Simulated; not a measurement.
# RuNaO2, r2SCAN with spin-orbit coupling: a self-consistent calculation at fixed positions

Program: an electronic-structure code (development build), plane waves with its own PAW datasets. The cell is strained, with displaced atoms. It was generated, and needn't be a real material.

## Input

Lengths are in Å, energies in eV and positions fractional. Keys for the starting density, mixing and convergence are left out.

```yaml
crystal:
  lattice:
    - [1.334179, 2.601843, -0.114183]
    - [-1.557912, 2.731016, -0.095171]
    - [0.03995, -1.997766, 5.687591]
  atoms:
    - { symbol: Ru, position: [0.477452, 0.523161, 0.484727], spin: 2, spin_axis: [0.00663, -0.33139, 0.94347] }
    - { symbol: Na, position: [0.037302, 0.047865, 0.040818] }
    - { symbol: O, position: [0.30734, 0.230055, 0.732243] }
    - { symbol: O, position: [0.838297, 0.754274, 0.278306] }
kpoints:
  mp_grid: { grid: [7, 7, 3], shift: [0.0, 0.0, 0.0] }
magnetization:
  noncollinear: true
  spin_orbit: true
scf:
  occupations: { method: fermi_dirac, width: 0.1192 }
hamiltonian:
  pseudopotentials: { kind: paw_fr }
  xc: r2scan
basis:
  ecutwfc: 500
```

## Result

- Free energy: -8508.3571 eV per cell, -2127.0893 eV per atom (its zero depends on the PAW datasets)
- Energy extrapolated to zero smearing: -8508.3242 eV per cell
- Valence electrons: 37
- k-points at the start of the run: 147
- Spin: spinor wavefunctions
- Total spin moment of the cell: about (0.0, -0.3, 0.9) μB

Electrons near each atom are the smooth valence density's integral over a sphere (radii in Å: Ru 1.40, Na 1.40, O 0.95). The spheres may overlap, only waves up to 11 Å⁻¹ are summed, and the values aren't ionic charges. The spin moments are the program's own, under a smooth weight round each atom that overlaps its neighbours', so an atom can show some of a neighbour's spin and they needn't add up to the total.

| Atom | Electrons | Spin moment (x, y, z), μB |
|---|---|---|
| Ru 1 | 15.54 | 0.01, -0.24, 0.68 |
| Na 2 | 8.71 | 0.00, 0.00, 0.01 |
| O 3 | 5.61 | 0.00, -0.03, 0.10 |
| O 4 | 5.87 | 0.00, -0.06, 0.18 |

Long-wave Fourier components of the smooth valence density, as the integral over the cell of the density times exp(-iG·r), in electrons:

| h k l | d, Å | Re | Im |
|---|---|---|---|
| 0 0 1 | 5.604 | -7.31 | -3.21 |
| 0 0 2 | 2.802 | 6.23 | -0.90 |
| 1 1 -1 | 2.653 | -2.55 | -0.83 |
| 0 1 0 | 2.591 | -1.61 | -0.62 |
| 0 1 -1 | 2.528 | 6.19 | -2.86 |
| 1 1 0 | 2.474 | 6.14 | -0.11 |
| 1 0 0 | 2.403 | -0.99 | -2.72 |
| 1 0 -1 | 2.382 | 6.71 | 3.55 |
| 1 1 -2 | 2.328 | 19.8 | -3.98 |
| 0 1 1 | 2.208 | 18.3 | -3.22 |
| 0 1 -2 | 2.096 | 0.70 | 3.38 |
| 1 0 1 | 2.068 | 16.2 | -3.99 |
| 1 0 -2 | 2.028 | 0.27 | 1.30 |
| 1 1 1 | 2.007 | -0.44 | -5.11 |

This state isn't known to be the ground state.
